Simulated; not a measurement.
# AlTe, r2SCAN: a self-consistent calculation at fixed positions

Program: an electronic-structure code (development build), plane waves with its own PAW datasets. The cell is a known structure type with other elements put in, at an estimated volume. It was generated, and needn't be a real material.

## Input

Lengths are in Å, energies in eV and positions fractional. Keys for the starting density, mixing and convergence are left out.

```yaml
crystal:
  lattice:
    - [0.0, 3.208153, 3.208153]
    - [3.208153, 0.0, 3.208153]
    - [3.208153, 3.208153, 0.0]
  atoms:
    - { symbol: Al, position: [0.0, 0.0, 0.0] }
    - { symbol: Te, position: [0.25, 0.25, 0.25] }
kpoints:
  mp_grid: { grid: [5, 5, 5], shift: [0.0, 0.0, 0.0] }
magnetization:
  spin_polarized: false
scf:
  occupations: { method: fermi_dirac }
  lower_state_search: "off"
hamiltonian:
  pseudopotentials: { kind: paw }
  xc: r2scan
basis:
  ecutwfc: 500
```

## Result

- Free energy: -7535.1044 eV per cell, -3767.5522 eV per atom (its zero depends on the PAW datasets)
- Energy extrapolated to zero smearing: -7535.0617 eV per cell
- Valence electrons: 19
- k-points at the start of the run: 10
- Spin: not polarised

Electrons near each atom are the smooth valence density's integral over a sphere (radii in Å: Al 1.40, Te 1.40). The spheres may overlap, only waves up to 11 Å⁻¹ are summed, and the values aren't ionic charges.

| Atom | Electrons |
|---|---|
| Al 1 | 1.86 |
| Te 2 | 14.14 |

Long-wave Fourier components of the smooth valence density, as its integral over the cell times exp(-iG·r), in electrons:

| h k l | d, Å | Re | Im |
|---|---|---|---|
| 1 1 1 | 3.704 | 0.89 | 11.0 |
| 0 0 1 | 3.704 | 0.89 | -11.0 |
| 0 1 0 | 3.704 | 0.89 | -11.0 |
| 1 0 0 | 3.704 | 0.89 | -11.0 |
| 0 1 1 | 3.208 | -9.32 | 0.00 |
| 1 0 1 | 3.208 | -9.32 | 0.00 |
| 1 1 0 | 3.208 | -9.32 | 0.00 |
| 1 1 2 | 2.268 | 7.01 | 0.00 |
| 1 -1 0 | 2.268 | 7.01 | 0.00 |
| 0 1 -1 | 2.268 | 7.01 | 0.00 |
| 1 0 -1 | 2.268 | 7.01 | 0.00 |
| 1 2 1 | 2.268 | 7.01 | 0.00 |
| 2 1 1 | 2.268 | 7.01 | 0.00 |
| 0 1 2 | 1.935 | -0.16 | 5.65 |

This state isn't known to be the ground state.
